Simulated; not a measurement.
# Cr4S4, a composed functional: a self-consistent calculation at fixed positions

Program: an electronic-structure code (development build), plane waves with its own PAW datasets. The cell is a known structure type with other elements put in, at an estimated volume. It was generated, and needn't be a real material.

## Input

Lengths are in Å, energies in eV and positions fractional. Keys for the starting density, mixing and convergence are left out.

```yaml
crystal:
  lattice:
    - [5.597694, 0.0, 0.0]
    - [0.0, 5.204874, 0.0]
    - [0.0, 0.0, 3.312192]
  atoms:
    - { symbol: Cr, position: [0.189, 0.002, 0.25] }
    - { symbol: Cr, position: [0.811, 0.998, 0.75] }
    - { symbol: Cr, position: [0.689, 0.498, 0.75] }
    - { symbol: Cr, position: [0.311, 0.502, 0.25] }
    - { symbol: S, position: [0.572, 0.231, 0.25] }
    - { symbol: S, position: [0.428, 0.769, 0.75] }
    - { symbol: S, position: [0.072, 0.269, 0.75] }
    - { symbol: S, position: [0.928, 0.731, 0.25] }
kpoints:
  mp_grid: { grid: [2, 3, 4], shift: [0, 0, 0] }
magnetization:
  spin_polarized: false
scf:
  occupations: { method: cold, width: 0.0396 }
hamiltonian:
  pseudopotentials: { kind: paw }
  xc: { preset: r2scan0, exx: 0.378 }
basis:
  ecutwfc: 500
```

## Result

The hybrid ran on the mesh above. Its free energy and density were then corrected to a 3×4×5 mesh, by adding the change that an r2SCAN run showed between the two meshes.

- Free energy: -17138.7336 eV per cell, -2142.3417 eV per atom (its zero depends on the PAW datasets)
- Valence electrons: 80
- k-points at the start of the run: 12
- Spin: not polarised

Electrons near each atom are the smooth valence density's integral over a sphere (radii in Å: Cr 1.40, S 1.32). The spheres may overlap, only waves up to 11 Å⁻¹ are summed, and the values aren't ionic charges.

| Atom | Electrons |
|---|---|
| Cr 1 | 14.33 |
| Cr 2 | 14.33 |
| Cr 3 | 14.33 |
| Cr 4 | 14.33 |
| S 5 | 6.02 |
| S 6 | 6.02 |
| S 7 | 6.02 |
| S 8 | 6.02 |

Long-wave Fourier components of the smooth valence density, as the integral over the cell of the density times exp(-iG·r), in electrons:

| h k l | d, Å | Re | Im |
|---|---|---|---|
| 1 1 0 | 3.812 | 14.8 | 0.00 |
| 1 -1 0 | 3.812 | 14.8 | 0.00 |
| 1 0 1 | 2.851 | -29.5 | 0.00 |
| 1 0 -1 | 2.851 | 29.5 | 0.00 |
| 2 0 0 | 2.799 | -19.9 | 0.00 |
| 0 2 0 | 2.602 | 26.3 | 0.00 |
| 1 1 1 | 2.500 | 6.21 | 0.00 |
| 1 1 -1 | 2.500 | -6.21 | 0.00 |
| 1 -1 1 | 2.500 | -6.21 | 0.00 |
| 1 -1 -1 | 2.500 | 6.21 | 0.00 |
| 2 1 0 | 2.465 | -5.74 | 0.00 |
| 2 -1 0 | 2.465 | 5.74 | 0.00 |
| 1 2 0 | 2.360 | -0.11 | 0.00 |
| 1 -2 0 | 2.360 | 0.11 | 0.00 |

This state isn't known to be the ground state. Spin polarisation was switched off, and a magnetic state may lie much lower.
